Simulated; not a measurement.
# MgZnAg2, r2SCAN: a self-consistent calculation at fixed positions

Program: an electronic-structure code (development build), plane waves with its own PAW datasets. The cell is strained, with displaced atoms. It was generated, and needn't be a real material.

## Input

Lengths are in Å, energies in eV and positions fractional. Keys for the starting density, mixing and convergence are left out.

```yaml
crystal:
  lattice:
    - [-0.075899, 3.165504, 3.210964]
    - [3.180592, -0.081069, 3.216134]
    - [3.218001, 3.208084, -0.118479]
  atoms:
    - { symbol: Mg, position: [0.940691, 0.022043, 0.996082] }
    - { symbol: Zn, position: [0.503864, 0.434758, 0.528386] }
    - { symbol: Ag, position: [0.267066, 0.207221, 0.262457] }
    - { symbol: Ag, position: [0.66631, 0.77158, 0.722371] }
kpoints:
  mp_grid: { grid: [5, 5, 5], shift: [0.5, 0.5, 0.0] }
magnetization:
  spin_polarized: false
scf:
  occupations: { method: gaussian, width: 0.2526 }
  lower_state_search: "off"
hamiltonian:
  pseudopotentials: { kind: paw }
  xc: r2scan
basis:
  ecutwfc: 500
```

## Result

- Free energy: -20460.1106 eV per cell, -5115.0277 eV per atom (its zero depends on the PAW datasets)
- Energy extrapolated to zero smearing: -20460.0961 eV per cell
- Valence electrons: 60
- k-points at the start of the run: 63
- Spin: not polarised

Electrons near each atom are the smooth valence density's integral over a sphere (radii in Å: Mg 1.40, Zn 1.40, Ag 1.40). The spheres may overlap, only waves up to 11 Å⁻¹ are summed, and the values aren't ionic charges.

| Atom | Electrons |
|---|---|
| Mg 1 | 9.04 |
| Zn 2 | 11.27 |
| Ag 3 | 18.17 |
| Ag 4 | 18.23 |

Long-wave Fourier components of the smooth valence density, as its integral over the cell times exp(-iG·r), in electrons:

| h k l | d, Å | Re | Im |
|---|---|---|---|
| 0 0 1 | 3.823 | -5.19 | 1.70 |
| 0 1 0 | 3.766 | 4.89 | -4.46 |
| 1 0 0 | 3.757 | -11.0 | 1.19 |
| 1 1 1 | 3.642 | 4.78 | 2.22 |
| 1 1 0 | 3.269 | -10.3 | -2.21 |
| 0 1 1 | 3.236 | -10.5 | -1.86 |
| 1 0 1 | 3.225 | -7.87 | -5.05 |
| 0 1 -1 | 2.341 | 31.2 | 3.33 |
| 1 0 -1 | 2.341 | 32.5 | 6.41 |
| 1 -1 0 | 2.299 | 28.8 | 2.48 |
| 1 1 2 | 2.270 | 29.9 | 8.52 |
| 1 2 1 | 2.260 | 29.7 | 12.2 |
| 2 1 1 | 2.253 | 25.9 | 13.2 |
| 1 1 -1 | 2.006 | 0.39 | -2.20 |

This state isn't known to be the ground state.
